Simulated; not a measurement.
# Rb4F4, PBE: a self-consistent calculation at fixed positions

Program: an electronic-structure code (development build), plane waves with its own PAW datasets. The cell is strained, with displaced atoms. It was generated, and needn't be a real material.

## Input

Lengths are in Å, energies in eV and positions fractional. Keys for the starting density, mixing and convergence are left out.

```yaml
crystal:
  lattice:
    - [-2.956119, 5.971308, 2.929029]
    - [2.859671, -2.963197, 5.716695]
    - [2.69489, 2.843715, 0.022649]
  atoms:
    - { symbol: Rb, position: [0.019946, 0.970682, 0.012065] }
    - { symbol: Rb, position: [0.998444, 0.499556, 0.529573] }
    - { symbol: Rb, position: [0.513938, 0.748194, 0.709797] }
    - { symbol: Rb, position: [0.544885, 0.275108, 0.227674] }
    - { symbol: F, position: [0.237171, 0.381349, 0.848569] }
    - { symbol: F, position: [0.256386, 0.87344, 0.363915] }
    - { symbol: F, position: [0.735508, 0.139559, 0.604973] }
    - { symbol: F, position: [0.730067, 0.647026, 0.154354] }
kpoints:
  mp_grid: { grid: [3, 3, 5], shift: [0.5, 0.5, 0.5] }
magnetization:
  spin_polarized: false
scf:
  occupations: { method: fermi_dirac }
  lower_state_search: "off"
hamiltonian:
  pseudopotentials: { kind: paw }
  xc: pbe
basis:
  ecutwfc: 420
```

## Result

- Free energy: -16312.5175 eV per cell, -2039.0647 eV per atom (its zero depends on the PAW datasets)
- Energy extrapolated to zero smearing: -16312.5175 eV per cell
- Valence electrons: 64
- k-points at the start of the run: 23
- Spin: not polarised

Electrons near each atom are the smooth valence density's integral over a sphere (radii in Å: Rb 1.40, F 0.96). The spheres may overlap, only waves up to 11 Å⁻¹ are summed, and the values aren't ionic charges.

| Atom | Electrons |
|---|---|
| Rb 1 | 7.48 |
| Rb 2 | 7.48 |
| Rb 3 | 7.51 |
| Rb 4 | 7.50 |
| F 5 | 6.66 |
| F 6 | 6.68 |
| F 7 | 6.68 |
| F 8 | 6.70 |

Long-wave Fourier components of the smooth valence density, as the integral over the cell of the density times exp(-iG·r), in electrons:

| h k l | d, Å | Re | Im |
|---|---|---|---|
| 0 1 0 | 6.921 | -1.35 | 1.88 |
| 1 0 0 | 6.779 | -1.00 | 1.76 |
| 1 -1 0 | 5.368 | -1.04 | -0.80 |
| 1 1 0 | 4.446 | 1.73 | -0.55 |
| 1 0 1 | 3.809 | 3.73 | -0.16 |
| 0 0 1 | 3.711 | -2.35 | -0.47 |
| 0 2 0 | 3.460 | -2.48 | 3.54 |
| 1 -1 1 | 3.431 | 0.09 | -3.47 |
| 2 0 0 | 3.389 | -5.06 | -7.53 |
| 1 -2 0 | 3.345 | -4.41 | -7.07 |
| 0 1 1 | 3.326 | 2.92 | -1.74 |
| 2 -1 0 | 3.296 | 1.09 | -0.82 |
| 1 1 1 | 3.250 | -4.89 | -2.45 |
| 0 1 -1 | 3.218 | -5.21 | 2.12 |

This state isn't known to be the ground state.
